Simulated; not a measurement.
# PbTiO3, r2SCAN0: a self-consistent calculation at fixed positions

Program: an electronic-structure code (development build), plane waves with its own PAW datasets. The cell matches entry 2107522 of the Crystallography Open Database, at 0.999 times its volume per atom.

## Input

Lengths are in Å, energies in eV and positions fractional. Keys for the starting density, mixing and convergence are left out.

```yaml
crystal:
  lattice:
    - [3.90307323, 0.0, 0.0]
    - [0.0, 3.90307323, 0.0]
    - [0.0, 0.0, 4.13939895]
  atoms:
    - { symbol: Pb, position: [0.0, 0.0, 0.0] }
    - { symbol: Ti, position: [0.5, 0.5, 0.5368], spin: 1.0 }
    - { symbol: O, position: [0.5, 0.5, 0.11] }
    - { symbol: O, position: [0.5, 0.0, 0.609] }
    - { symbol: O, position: [0.0, 0.5, 0.609] }
kpoints:
  mp_grid: { grid: [3, 3, 3], shift: [0, 0, 0] }
magnetization:
  spin_polarized: true
scf:
  occupations: { method: fermi_dirac }
hamiltonian:
  pseudopotentials: { kind: paw }
  xc: r2scan0
basis:
  ecutwfc: 500
```

## Result

The hybrid ran on the mesh above. Its free energy and density were then corrected to a 5×5×4 mesh, by adding the change that an r2SCAN run showed between the two meshes.

- Free energy: -16130.5541 eV per cell, -3226.1108 eV per atom (its zero depends on the PAW datasets)
- Valence electrons: 44
- k-points at the start of the run: 6
- Spin: collinear, with every site's spin moment under 0.01 μB

Electrons near each atom are the smooth valence density's integral over a sphere (radii in Å: Pb 1.40, Ti 1.40, O 0.95). The spheres may overlap, only waves up to 11 Å⁻¹ are summed, and the values aren't ionic charges.

| Atom | Electrons |
|---|---|
| Pb 1 | 11.79 |
| Ti 2 | 11.94 |
| O 3 | 5.76 |
| O 4 | 5.78 |
| O 5 | 5.78 |

Long-wave Fourier components of the smooth valence density, as its integral over the cell times exp(-iG·r), in electrons:

| h k l | d, Å | Re | Im |
|---|---|---|---|
| 0 0 1 | 4.139 | -2.96 | 5.21 |
| 0 1 0 | 3.903 | -4.29 | 0.00 |
| 1 0 0 | 3.903 | -4.29 | 0.00 |
| 0 1 1 | 2.840 | 10.3 | 1.23 |
| 0 1 -1 | 2.840 | 10.3 | -1.23 |
| 1 0 1 | 2.840 | 10.3 | 1.23 |
| 1 0 -1 | 2.840 | 10.3 | -1.23 |
| 1 1 0 | 2.760 | 9.12 | 0.00 |
| 1 -1 0 | 2.760 | 9.12 | 0.00 |
| 1 1 1 | 2.296 | 8.41 | -5.71 |
| 1 1 -1 | 2.296 | 8.41 | 5.71 |
| 1 -1 1 | 2.296 | 8.41 | -5.71 |
| 1 -1 -1 | 2.296 | 8.41 | 5.71 |
| 0 0 2 | 2.070 | 10.8 | -11.7 |

This state isn't known to be the ground state. A hybrid can settle in a wrong state on a partly filled d or f shell, so these values are doubtful.
